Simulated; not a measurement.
# V2As2, a composed functional: a self-consistent calculation at fixed positions

Program: an electronic-structure code (development build), plane waves with its own PAW datasets. The cell is a known structure type with other elements put in, at an estimated volume. It was generated, and needn't be a real material.

## Input

Lengths are in Å, energies in eV and positions fractional. Keys for the starting density, mixing and convergence are left out.

```yaml
crystal:
  lattice:
    - [0.0, 3.36602149, 0.0]
    - [3.36602149, 0.0, 0.0]
    - [1.68301074, 1.68301074, -5.76019908]
  atoms:
    - { symbol: V, position: [0.0, 0.0, 0.0] }
    - { symbol: V, position: [0.75, 0.25, 0.5] }
    - { symbol: As, position: [0.5, 0.5, 0.0] }
    - { symbol: As, position: [0.25, 0.75, 0.5] }
kpoints:
  mp_grid: { grid: [6, 6, 3], shift: [0.0, 0.0, 0.0] }
magnetization:
  spin_polarized: false
scf:
  occupations: { method: methfessel_paxton, width: 0.0134 }
  lower_state_search: "off"
hamiltonian:
  pseudopotentials: { kind: paw }
  xc: { exchange: rpbe, correlation: lda }
basis:
  ecutwfc: 420
```

## Result

- Free energy: -15678.5565 eV per cell, -3919.6391 eV per atom (its zero depends on the PAW datasets)
- Energy extrapolated to zero smearing: -15678.5565 eV per cell
- Valence electrons: 56
- k-points at the start of the run: 34
- Spin: not polarised

Electrons near each atom are the smooth valence density's integral over a sphere (radii in Å: V 1.40, As 1.40). The spheres may overlap, only waves up to 11 Å⁻¹ are summed, and the values aren't ionic charges.

| Atom | Electrons |
|---|---|
| V 1 | 12.42 |
| V 2 | 12.42 |
| As 3 | 14.45 |
| As 4 | 14.45 |

Long-wave Fourier components of the smooth valence density, as its integral over the cell times exp(-iG·r), in electrons:

| h k l | d, Å | Re | Im |
|---|---|---|---|
| 0 1 0 | 3.231 | -1.72 | 1.72 |
| 0 1 1 | 3.231 | -1.72 | -1.72 |
| 1 0 0 | 3.231 | -1.72 | -1.72 |
| 1 0 1 | 3.231 | -1.72 | 1.72 |
| 0 0 2 | 2.880 | 35.9 | 0.00 |
| 0 1 2 | 2.531 | -1.63 | 1.63 |
| 0 1 -1 | 2.531 | -1.63 | -1.63 |
| 1 0 2 | 2.531 | -1.63 | -1.63 |
| 1 0 -1 | 2.531 | -1.63 | 1.63 |
| 1 1 0 | 2.200 | 28.4 | 0.00 |
| 1 1 2 | 2.200 | 28.4 | 0.00 |
| 1 -1 1 | 2.200 | 28.4 | 0.00 |
| 1 -1 -1 | 2.200 | 28.4 | 0.00 |
| 0 1 3 | 1.901 | -1.42 | -1.42 |

This state isn't known to be the ground state.
